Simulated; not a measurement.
# Pt2K2Br6, r2SCAN: a self-consistent calculation at fixed positions

Program: an electronic-structure code (development build), plane waves with its own PAW datasets. The cell is a known structure type with other elements put in, at an estimated volume. It was generated, and needn't be a real material.

## Input

Lengths are in Å, energies in eV and positions fractional. Keys for the starting density, mixing and convergence are left out.

```yaml
crystal:
  lattice:
    - [3.658156, 6.336109, 0.0]
    - [-3.658156, 6.336109, 0.0]
    - [0.0, 0.0, 6.249265]
  atoms:
    - { symbol: Pt, position: [0.0, 0.0, 0.0] }
    - { symbol: Pt, position: [0.0, 0.0, 0.5] }
    - { symbol: K, position: [0.3333, 0.3334, 0.75] }
    - { symbol: K, position: [0.6666, 0.6667, 0.25] }
    - { symbol: Br, position: [0.157, 0.686, 0.25] }
    - { symbol: Br, position: [0.314, 0.843, 0.75] }
    - { symbol: Br, position: [0.157, 0.157, 0.25] }
    - { symbol: Br, position: [0.843, 0.314, 0.75] }
    - { symbol: Br, position: [0.686, 0.157, 0.25] }
    - { symbol: Br, position: [0.843, 0.843, 0.75] }
kpoints:
  mp_grid: { grid: [3, 3, 3], shift: [0.0, 0.0, 0.0] }
magnetization:
  spin_polarized: false
scf:
  occupations: { method: fermi_dirac }
  lower_state_search: "off"
hamiltonian:
  pseudopotentials: { kind: paw }
  xc: r2scan
basis:
  ecutwfc: 500
```

## Result

- Free energy: -44922.4941 eV per cell, -4492.2494 eV per atom (its zero depends on the PAW datasets)
- Energy extrapolated to zero smearing: -44922.3758 eV per cell
- Valence electrons: 96
- k-points at the start of the run: 8
- Spin: not polarised

Electrons near each atom are the smooth valence density's integral over a sphere (radii in Å: Pt 1.40, K 1.40, Br 1.40). The spheres may overlap, only waves up to 11 Å⁻¹ are summed, and the values aren't ionic charges.

| Atom | Electrons |
|---|---|
| Pt 1 | 17.09 |
| Pt 2 | 17.09 |
| K 3 | 7.77 |
| K 4 | 7.77 |
| Br 5 | 6.21 |
| Br 6 | 6.21 |
| Br 7 | 6.21 |
| Br 8 | 6.21 |
| Br 9 | 6.21 |
| Br 10 | 6.21 |

Long-wave Fourier components of the smooth valence density, as its integral over the cell times exp(-iG·r), in electrons:

| h k l | d, Å | Re | Im |
|---|---|---|---|
| 0 1 0 | 6.336 | 32.4 | 0.00 |
| 1 0 0 | 6.336 | 32.4 | 0.00 |
| 1 1 0 | 6.336 | 32.4 | 0.00 |
| 0 1 1 | 4.449 | 4.26 | 0.00 |
| 0 1 -1 | 4.449 | -4.26 | 0.00 |
| 1 0 1 | 4.449 | 4.26 | 0.00 |
| 1 0 -1 | 4.449 | -4.26 | 0.00 |
| 1 1 1 | 4.449 | -4.26 | 0.00 |
| 1 1 -1 | 4.449 | 4.26 | 0.00 |
| 1 -1 0 | 3.658 | 29.2 | 0.01 |
| 1 2 0 | 3.658 | 29.2 | 0.00 |
| 2 1 0 | 3.658 | 29.2 | 0.00 |
| 0 2 0 | 3.168 | 8.23 | 0.00 |
| 2 0 0 | 3.168 | 8.23 | 0.00 |

This state isn't known to be the ground state.
